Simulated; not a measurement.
# B4Fe2Ti4, r2SCAN: a self-consistent calculation at fixed positions

Program: an electronic-structure code (development build), plane waves with its own PAW datasets. The cell is a known structure type with other elements put in, at an estimated volume. It was generated, and needn't be a real material.

## Input

Lengths are in Å, energies in eV and positions fractional. Keys for the starting density, mixing and convergence are left out.

```yaml
crystal:
  lattice:
    - [5.52074242, 0.0, 0.0]
    - [0.0, 5.52074242, 0.0]
    - [0.0, 0.0, 3.06794194]
  atoms:
    - { symbol: B, position: [0.394, 0.894, 0.0] }
    - { symbol: B, position: [0.106, 0.394, 0.0] }
    - { symbol: B, position: [0.606, 0.106, 0.0] }
    - { symbol: B, position: [0.894, 0.606, 0.0] }
    - { symbol: Fe, position: [0.0, 0.0, 0.0] }
    - { symbol: Fe, position: [0.5, 0.5, 0.0] }
    - { symbol: Ti, position: [0.183, 0.683, 0.5] }
    - { symbol: Ti, position: [0.317, 0.183, 0.5] }
    - { symbol: Ti, position: [0.817, 0.317, 0.5] }
    - { symbol: Ti, position: [0.683, 0.817, 0.5] }
kpoints:
  mp_grid: { grid: [3, 3, 6], shift: [0.0, 0.0, 0.0] }
magnetization:
  spin_polarized: false
scf:
  occupations: { method: fermi_dirac, width: 0.0417 }
  lower_state_search: "off"
hamiltonian:
  pseudopotentials: { kind: paw }
  xc: r2scan
basis:
  ecutwfc: 500
```

## Result

- Free energy: -19622.2071 eV per cell, -1962.2207 eV per atom (its zero depends on the PAW datasets)
- Energy extrapolated to zero smearing: -19622.1997 eV per cell
- Valence electrons: 92
- k-points at the start of the run: 12
- Spin: not polarised

Electrons near each atom are the smooth valence density's integral over a sphere (radii in Å: B 1.15, Fe 1.40, Ti 1.40). The spheres may overlap, only waves up to 11 Å⁻¹ are summed, and the values aren't ionic charges.

| Atom | Electrons |
|---|---|
| B 1 | 3.45 |
| B 2 | 3.45 |
| B 3 | 3.45 |
| B 4 | 3.45 |
| Fe 5 | 16.46 |
| Fe 6 | 16.46 |
| Ti 7 | 11.72 |
| Ti 8 | 11.72 |
| Ti 9 | 11.72 |
| Ti 10 | 11.72 |

Long-wave Fourier components of the smooth valence density, as its integral over the cell times exp(-iG·r), in electrons:

| h k l | d, Å | Re | Im |
|---|---|---|---|
| 1 1 0 | 3.904 | 15.3 | 0.00 |
| 1 -1 0 | 3.904 | 15.3 | 0.00 |
| 0 0 1 | 3.068 | -0.68 | 0.00 |
| 0 2 0 | 2.760 | 4.88 | 0.00 |
| 2 0 0 | 2.760 | 4.88 | 0.00 |
| 1 2 0 | 2.469 | -14.2 | 0.00 |
| 1 -2 0 | 2.469 | 14.2 | 0.00 |
| 2 1 0 | 2.469 | 14.2 | 0.00 |
| 2 -1 0 | 2.469 | -14.2 | 0.00 |
| 1 1 1 | 2.412 | 21.4 | 0.00 |
| 1 1 -1 | 2.412 | 21.4 | 0.00 |
| 1 -1 1 | 2.412 | 21.4 | 0.00 |
| 1 -1 -1 | 2.412 | 21.4 | 0.00 |
| 0 2 1 | 2.052 | 30.8 | 0.00 |

This state isn't known to be the ground state.
